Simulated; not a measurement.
# BeCo, PBE: a self-consistent calculation at fixed positions

Program: an electronic-structure code (development build), plane waves with its own PAW datasets. The cell matches entry 9008806 of the Crystallography Open Database, at 0.975 times its volume per atom.

## Input

Lengths are in Å, energies in eV and positions fractional. Keys for the starting density, mixing and convergence are left out.

```yaml
crystal:
  lattice:
    - [2.583922, 0.0, 0.0]
    - [0.0, 2.583922, 0.0]
    - [0.0, 0.0, 2.583922]
  atoms:
    - { symbol: Be, position: [0.0, 0.0, 0.0] }
    - { symbol: Co, position: [0.5, 0.5, 0.5] }
kpoints:
  mp_grid: { grid: [7, 7, 7], shift: [0.0, 0.0, 0.0] }
magnetization:
  spin_polarized: false
scf:
  occupations: { method: fermi_dirac }
  lower_state_search: "off"
hamiltonian:
  pseudopotentials: { kind: paw }
  xc: pbe
basis:
  ecutwfc: 420
```

## Result

- Free energy: -5219.5456 eV per cell, -2609.7728 eV per atom (its zero depends on the PAW datasets)
- Energy extrapolated to zero smearing: -5219.5124 eV per cell
- Valence electrons: 19
- k-points at the start of the run: 20
- Spin: not polarised

Electrons near each atom are the smooth valence density's integral over a sphere (radii in Å: Be 1.31, Co 1.39). The spheres may overlap, only waves up to 11 Å⁻¹ are summed, and the values aren't ionic charges.

| Atom | Electrons |
|---|---|
| Be 1 | 2.69 |
| Co 2 | 17.25 |

Long-wave Fourier components of the smooth valence density, as its integral over the cell times exp(-iG·r), in electrons:

| h k l | d, Å | Re | Im |
|---|---|---|---|
| 0 0 1 | 2.584 | -11.2 | 0.00 |
| 0 1 0 | 2.584 | -11.2 | 0.00 |
| 1 0 0 | 2.584 | -11.2 | 0.00 |
| 0 1 1 | 1.827 | 8.76 | 0.00 |
| 0 1 -1 | 1.827 | 8.76 | 0.00 |
| 1 0 1 | 1.827 | 8.76 | 0.00 |
| 1 0 -1 | 1.827 | 8.76 | 0.00 |
| 1 1 0 | 1.827 | 8.76 | 0.00 |
| 1 -1 0 | 1.827 | 8.76 | 0.00 |
| 1 1 1 | 1.492 | -7.10 | 0.00 |
| 1 1 -1 | 1.492 | -7.10 | 0.00 |
| 1 -1 1 | 1.492 | -7.10 | 0.00 |
| 1 -1 -1 | 1.492 | -7.10 | 0.00 |
| 0 0 2 | 1.292 | 5.66 | 0.00 |

This state isn't known to be the ground state.
